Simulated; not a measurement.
# Si8Sr4Pd7, PBE: a self-consistent calculation at fixed positions

Program: an electronic-structure code (development build), plane waves with its own PAW datasets. The cell is a crystal's, with a point defect. It was generated, and needn't be a real material.

## Input

Lengths are in Å, energies in eV and positions fractional. Keys for the starting density, mixing and convergence are left out.

```yaml
crystal:
  lattice:
    - [2.345871, 2.2194, 5.050508]
    - [6.642176, -2.161031, -4.903408]
    - [2.206522, 6.192089, -4.786278]
  atoms:
    - { symbol: Si, position: [0.256825, 0.131332, 0.318394] }
    - { symbol: Si, position: [0.729366, 0.683176, 0.299332] }
    - { symbol: Si, position: [0.986056, 0.382028, 0.798998] }
    - { symbol: Si, position: [0.463637, 0.929094, 0.806065] }
    - { symbol: Si, position: [0.605283, 0.090471, 0.186861] }
    - { symbol: Si, position: [0.02771, 0.576723, 0.183539] }
    - { symbol: Si, position: [0.321321, 0.366739, 0.673804] }
    - { symbol: Si, position: [0.741326, 0.871896, 0.701241] }
    - { symbol: Sr, position: [0.002253, 0.972139, 0.026896] }
    - { symbol: Sr, position: [0.472232, 0.48644, 0.966348] }
    - { symbol: Sr, position: [0.778566, 0.274401, 0.485513] }
    - { symbol: Sr, position: [0.258092, 0.782317, 0.4776] }
    - { symbol: Pd, position: [0.144581, 0.02476, 0.591358] }
    - { symbol: Pd, position: [0.96465, 0.315014, 0.1232] }
    - { symbol: Pd, position: [0.45323, 0.822898, 0.151143] }
    - { symbol: Pd, position: [0.564448, 0.215656, 0.872265] }
    - { symbol: Pd, position: [0.076004, 0.706273, 0.86887] }
    - { symbol: Pd, position: [0.316732, 0.422765, 0.381632] }
    - { symbol: Pd, position: [0.817201, 0.975531, 0.356562] }
kpoints:
  mp_grid: { grid: [3, 3, 3], shift: [0.0, 0.0, 0.0] }
magnetization:
  spin_polarized: false
scf:
  occupations: { method: fermi_dirac }
  lower_state_search: "off"
hamiltonian:
  pseudopotentials: { kind: paw }
  xc: pbe
basis:
  ecutwfc: 420
```

## Result

- Free energy: -68080.7887 eV per cell, -3583.1994 eV per atom (its zero depends on the PAW datasets)
- Energy extrapolated to zero smearing: -68080.6197 eV per cell
- Valence electrons: 198
- k-points at the start of the run: 14
- Spin: not polarised

Electrons near each atom are the smooth valence density's integral over a sphere (radii in Å: Si 1.40, Sr 1.40, Pd 1.40). The spheres may overlap, only waves up to 11 Å⁻¹ are summed, and the values aren't ionic charges.

| Atom | Electrons |
|---|---|
| Si 1 | 3.66 |
| Si 2 | 3.35 |
| Si 3 | 3.29 |
| Si 4 | 3.50 |
| Si 5 | 4.58 |
| Si 6 | 3.47 |
| Si 7 | 3.59 |
| Si 8 | 3.44 |
| Sr 9 | 8.15 |
| Sr 10 | 8.12 |
| Sr 11 | 8.13 |
| Sr 12 | 8.19 |
| Pd 13 | 17.60 |
| Pd 14 | 17.49 |
| Pd 15 | 17.53 |
| Pd 16 | 17.51 |
| Pd 17 | 17.33 |
| Pd 18 | 17.42 |
| Pd 19 | 17.81 |

Long-wave Fourier components of the smooth valence density, as its integral over the cell times exp(-iG·r), in electrons:

| h k l | d, Å | Re | Im |
|---|---|---|---|
| 0 1 0 | 7.714 | 19.8 | -8.28 |
| 0 0 1 | 7.596 | 7.56 | -17.8 |
| 0 1 1 | 6.673 | -13.0 | 5.32 |
| 1 0 0 | 5.766 | 9.47 | -15.1 |
| 1 -1 0 | 5.306 | -8.58 | 11.9 |
| 1 -1 -1 | 4.960 | -76.2 | -0.60 |
| 0 1 -1 | 4.672 | -14.1 | 3.41 |
| 1 0 -1 | 4.619 | -13.5 | 8.32 |
| 1 0 1 | 4.568 | 2.92 | 12.2 |
| 1 1 0 | 4.144 | 23.7 | 15.6 |
| 0 2 1 | 4.042 | -2.52 | -15.0 |
| 0 1 2 | 3.991 | 0.71 | -22.4 |
| 1 1 1 | 3.940 | -20.7 | 6.70 |
| 1 -1 1 | 3.921 | 20.1 | -11.1 |

This state isn't known to be the ground state.
